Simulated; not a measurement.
# Si8Li4Ca4, a composed functional: a self-consistent calculation at fixed positions

Program: an electronic-structure code (development build), plane waves with its own PAW datasets. The cell is strained, with displaced atoms. It was generated, and needn't be a real material.

## Input

Lengths are in Å, energies in eV and positions fractional. Keys for the starting density, mixing and convergence are left out.

```yaml
crystal:
  lattice:
    - [7.908156, -0.043856, 0.00226]
    - [-0.020884, 3.730656, -0.009385]
    - [0.003027, -0.026401, 10.642927]
  atoms:
    - { symbol: Si, position: [0.225757, 0.240614, 0.432781] }
    - { symbol: Si, position: [0.271698, 0.747379, 0.931625] }
    - { symbol: Si, position: [0.728281, 0.242408, 0.063382] }
    - { symbol: Si, position: [0.770254, 0.739518, 0.562426] }
    - { symbol: Li, position: [0.994349, 0.259017, 0.616345] }
    - { symbol: Li, position: [0.512961, 0.744591, 0.110542] }
    - { symbol: Li, position: [0.492814, 0.240344, 0.884779] }
    - { symbol: Li, position: [0.007527, 0.757456, 0.388705] }
    - { symbol: Si, position: [0.662438, 0.243517, 0.669611] }
    - { symbol: Si, position: [0.835055, 0.725033, 0.170662] }
    - { symbol: Si, position: [0.164092, 0.262828, 0.828571] }
    - { symbol: Si, position: [0.333324, 0.748989, 0.326834] }
    - { symbol: Ca, position: [0.133592, 0.247459, 0.133444] }
    - { symbol: Ca, position: [0.366841, 0.744005, 0.643182] }
    - { symbol: Ca, position: [0.624969, 0.25542, 0.362626] }
    - { symbol: Ca, position: [0.859981, 0.748278, 0.864175] }
kpoints:
  mp_grid: { grid: [3, 5, 2], shift: [0.0, 0.0, 0.5] }
magnetization:
  spin_polarized: false
scf:
  occupations: { method: fermi_dirac }
  lower_state_search: "off"
hamiltonian:
  pseudopotentials: { kind: paw }
  xc: { exchange: r2scan, correlation: pbe }
basis:
  ecutwfc: 500
```

## Result

- Free energy: -13228.1570 eV per cell, -826.7598 eV per atom (its zero depends on the PAW datasets)
- Energy extrapolated to zero smearing: -13228.0913 eV per cell
- Valence electrons: 84
- k-points at the start of the run: 15
- Spin: not polarised

Electrons near each atom are the smooth valence density's integral over a sphere (radii in Å: Si 1.40, Li 1.40, Ca 1.40). The spheres may overlap, only waves up to 11 Å⁻¹ are summed, and the values aren't ionic charges.

| Atom | Electrons |
|---|---|
| Si 1 | 3.46 |
| Si 2 | 3.50 |
| Si 3 | 3.48 |
| Si 4 | 3.45 |
| Li 5 | 2.84 |
| Li 6 | 2.86 |
| Li 7 | 2.87 |
| Li 8 | 2.86 |
| Si 9 | 3.46 |
| Si 10 | 3.46 |
| Si 11 | 3.49 |
| Si 12 | 3.46 |
| Ca 13 | 8.43 |
| Ca 14 | 8.43 |
| Ca 15 | 8.44 |
| Ca 16 | 8.43 |

Long-wave Fourier components of the smooth valence density, as its integral over the cell times exp(-iG·r), in electrons:

| h k l | d, Å | Re | Im |
|---|---|---|---|
| 0 0 1 | 10.643 | 0.52 | 0.41 |
| 1 0 0 | 7.908 | -0.61 | -0.04 |
| 1 0 1 | 6.349 | 8.31 | 0.05 |
| 1 0 -1 | 6.346 | 8.36 | 0.29 |
| 0 0 2 | 5.321 | -2.02 | 0.23 |
| 1 0 2 | 4.416 | -6.81 | 0.07 |
| 1 0 -2 | 4.414 | 8.28 | 1.08 |
| 2 0 0 | 3.954 | -5.31 | -0.48 |
| 0 1 0 | 3.730 | -0.73 | -0.02 |
| 2 0 1 | 3.707 | -16.6 | -0.62 |
| 2 0 -1 | 3.706 | 14.9 | 0.87 |
| 0 0 3 | 3.548 | 0.71 | -0.99 |
| 0 1 -1 | 3.526 | 10.6 | 0.20 |
| 0 1 1 | 3.515 | -10.1 | 0.01 |

This state isn't known to be the ground state.
